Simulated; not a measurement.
# Bi2K2S4, PBE: a self-consistent calculation at fixed positions

Program: an electronic-structure code (development build), plane waves with its own PAW datasets. The cell is disordered. It was generated, and needn't be a real material.

## Input

Lengths are in Å, energies in eV and positions fractional. Keys for the starting density, mixing and convergence are left out.

```yaml
crystal:
  lattice:
    - [6.31411, -0.544636, -0.189368]
    - [1.115393, 6.931263, -0.125242]
    - [-0.418672, 1.059837, 5.414114]
  atoms:
    - { symbol: Bi, position: [0.876272, 0.077865, 0.862266] }
    - { symbol: Bi, position: [0.398906, 0.016602, 0.694642] }
    - { symbol: K, position: [0.267646, 0.743733, 0.227095] }
    - { symbol: K, position: [0.806627, 0.44354, 0.218567] }
    - { symbol: S, position: [0.86566, 0.784641, 0.542421] }
    - { symbol: S, position: [0.174126, 0.506495, 0.754859] }
    - { symbol: S, position: [0.60371, 0.048669, 0.257942] }
    - { symbol: S, position: [0.568176, 0.492774, 0.679152] }
kpoints:
  mp_grid: { grid: [3, 3, 4], shift: [0.5, 0.5, 0.5] }
magnetization:
  spin_polarized: false
scf:
  occupations: { method: fermi_dirac }
  lower_state_search: "off"
hamiltonian:
  pseudopotentials: { kind: paw }
  xc: pbe
basis:
  ecutwfc: 420
```

## Result

- Free energy: -31477.4146 eV per cell, -3934.6768 eV per atom (its zero depends on the PAW datasets)
- Energy extrapolated to zero smearing: -31477.3406 eV per cell
- Valence electrons: 72
- k-points at the start of the run: 18
- Spin: not polarised

Electrons near each atom are the smooth valence density's integral over a sphere (radii in Å: Bi 1.40, K 1.40, S 1.32). The spheres may overlap, only waves up to 11 Å⁻¹ are summed, and the values aren't ionic charges.

| Atom | Electrons |
|---|---|
| Bi 1 | 12.68 |
| Bi 2 | 12.66 |
| K 3 | 7.87 |
| K 4 | 7.84 |
| S 5 | 5.03 |
| S 6 | 5.02 |
| S 7 | 5.13 |
| S 8 | 5.03 |

Long-wave Fourier components of the smooth valence density, as the integral over the cell of the density times exp(-iG·r), in electrons:

| h k l | d, Å | Re | Im |
|---|---|---|---|
| 0 1 0 | 6.900 | 12.4 | 1.06 |
| 1 0 0 | 6.265 | -2.36 | 5.32 |
| 0 0 1 | 5.412 | -0.56 | 11.7 |
| 1 1 0 | 4.875 | 5.12 | -0.27 |
| 0 1 1 | 4.661 | 9.01 | 5.83 |
| 1 -1 0 | 4.433 | -14.2 | 0.07 |
| 1 0 -1 | 4.400 | 3.79 | 4.62 |
| 0 1 -1 | 3.945 | -4.74 | -17.1 |
| 1 0 1 | 3.847 | 9.97 | 1.94 |
| 1 -1 -1 | 3.836 | 2.96 | -0.65 |
| 1 1 1 | 3.650 | 6.48 | -3.70 |
| 1 1 -1 | 3.595 | 13.3 | 3.66 |
| 0 2 0 | 3.450 | 18.6 | -6.46 |
| 0 2 1 | 3.164 | 9.49 | 10.3 |

This state isn't known to be the ground state.
